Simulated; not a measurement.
# Ga2Ru2, a composed functional: a self-consistent calculation at fixed positions

Program: an electronic-structure code (development build), plane waves with its own PAW datasets. The cell is disordered. It was generated, and needn't be a real material.

## Input

Lengths are in Å, energies in eV and positions fractional. Keys for the starting density, mixing and convergence are left out.

```yaml
crystal:
  lattice:
    - [4.054317, 0.152286, -0.02259]
    - [0.426874, 4.258268, 0.990799]
    - [-0.377156, -0.750763, 3.396228]
  atoms:
    - { symbol: Ga, position: [0.759178, 0.239092, 0.057429] }
    - { symbol: Ga, position: [0.17213, 0.174276, 0.629124] }
    - { symbol: Ru, position: [0.901683, 0.702082, 0.722476] }
    - { symbol: Ru, position: [0.423717, 0.812358, 0.167525] }
kpoints:
  mp_grid: { grid: [5, 4, 5], shift: [0.5, 0.5, 0.0] }
magnetization:
  spin_polarized: false
scf:
  occupations: { method: fermi_dirac }
  lower_state_search: "off"
hamiltonian:
  pseudopotentials: { kind: paw }
  xc:
    exchange: { pbe: { weight: 1.0, kappa: 1.13, mu: 0.162 } }
    correlation: { pbe: { weight: 1.0, beta: 0.0737 } }
basis:
  ecutwfc: 420
```

## Result

- Free energy: -19185.8781 eV per cell, -4796.4695 eV per atom (its zero depends on the PAW datasets)
- Energy extrapolated to zero smearing: -19185.8140 eV per cell
- Valence electrons: 58
- k-points at the start of the run: 50
- Spin: not polarised

Electrons near each atom are the smooth valence density's integral over a sphere (radii in Å: Ga 1.40, Ru 1.40). The spheres may overlap, only waves up to 11 Å⁻¹ are summed, and the values aren't ionic charges.

| Atom | Electrons |
|---|---|
| Ga 1 | 12.37 |
| Ga 2 | 12.57 |
| Ru 3 | 15.28 |
| Ru 4 | 15.27 |

Long-wave Fourier components of the smooth valence density, as the integral over the cell of the density times exp(-iG·r), in electrons:

| h k l | d, Å | Re | Im |
|---|---|---|---|
| 0 1 0 | 4.354 | 6.70 | 3.18 |
| 1 0 0 | 3.991 | 4.61 | 2.57 |
| 0 0 1 | 3.472 | 5.95 | 4.92 |
| 1 1 0 | 3.159 | -3.21 | -11.5 |
| 1 0 -1 | 2.795 | -7.47 | -6.50 |
| 1 -1 0 | 2.764 | -4.02 | -1.52 |
| 0 1 1 | 2.737 | 1.24 | -3.07 |
| 0 1 -1 | 2.693 | -1.31 | 2.67 |
| 1 0 1 | 2.474 | -6.34 | 24.8 |
| 1 1 -1 | 2.442 | 18.4 | 12.7 |
| 1 -1 -1 | 2.271 | -26.0 | -10.8 |
| 1 1 1 | 2.244 | 5.69 | -11.4 |
| 0 2 0 | 2.177 | -21.5 | -6.04 |
| 1 -1 1 | 2.069 | -4.82 | 17.2 |

This state isn't known to be the ground state.
